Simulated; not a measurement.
# YbEr, r2SCAN +U with spin-orbit coupling: a self-consistent calculation at fixed positions

Program: an electronic-structure code (development build), plane waves with its own PAW datasets. The cell is a known structure type with other elements put in, at an estimated volume. It was generated, and needn't be a real material.

## Input

Lengths are in Å, energies in eV and positions fractional. Keys for the starting density, mixing and convergence are left out.

```yaml
crystal:
  lattice:
    - [3.737583, 0.0, 0.0]
    - [0.0, 3.737583, 0.0]
    - [0.0, 0.0, 3.737583]
  atoms:
    - { symbol: Yb, position: [0.0, 0.0, 0.0] }
    - { symbol: Er, position: [0.5, 0.5, 0.5] }
kpoints:
  mp_grid: { grid: [5, 5, 5], shift: [0.0, 0.0, 0.0] }
magnetization:
  noncollinear: true
  spin_orbit: true
scf:
  occupations: { method: fermi_dirac }
hamiltonian:
  pseudopotentials: { kind: paw_fr }
  xc: r2scan
  hubbard:
    projectors: all-electron-ortho-atomic
    sites: [{ species: Er, l: f, u_eff: 7.87 }]
basis:
  ecutwfc: 500
```

## Result

- Free energy: -25855.6040 eV per cell, -12927.8020 eV per atom (its zero depends on the PAW datasets)
- Energy extrapolated to zero smearing: -25855.5470 eV per cell
- Valence electrons: 46
- k-points at the start of the run: 63 (the crystal's symmetry wasn't imposed)
- Spin: spinor wavefunctions, with every site's spin moment under 0.01 μB

Electrons near each atom are the smooth valence density's integral over a sphere (radii in Å: Yb 1.40, Er 1.40). The spheres may overlap, only waves up to 11 Å⁻¹ are summed, and the values aren't ionic charges.

| Atom | Electrons |
|---|---|
| Yb 1 | 22.15 |
| Er 2 | 20.25 |

Eigenvalues of the Hubbard occupation matrices (spin and orbital together):

- Er 2 4f: 0.00 0.00 0.98 0.98 0.98 0.98 0.99 0.99 0.99 0.99 0.99 0.99 0.99 0.99

Long-wave Fourier components of the smooth valence density, as its integral over the cell times exp(-iG·r), in electrons:

| h k l | d, Å | Re | Im |
|---|---|---|---|
| 0 0 1 | 3.738 | 1.83 | 0.00 |
| 0 1 0 | 3.738 | 1.83 | 0.00 |
| 1 0 0 | 3.738 | 1.83 | 0.00 |
| 0 1 1 | 2.643 | 28.5 | 0.00 |
| 0 1 -1 | 2.643 | 28.5 | 0.00 |
| 1 0 1 | 2.643 | 28.5 | 0.00 |
| 1 0 -1 | 2.643 | 28.5 | 0.00 |
| 1 1 0 | 2.643 | 28.5 | 0.00 |
| 1 -1 0 | 2.643 | 28.5 | 0.00 |
| 1 1 1 | 2.158 | 1.58 | 0.00 |
| 1 1 -1 | 2.158 | 1.58 | 0.00 |
| 1 -1 1 | 2.158 | 1.58 | 0.00 |
| 1 -1 -1 | 2.158 | 1.58 | 0.00 |
| 0 0 2 | 1.869 | 20.7 | 0.00 |

This state isn't known to be the ground state. An open f shell has many self-consistent states, and a run often ends in a higher one.
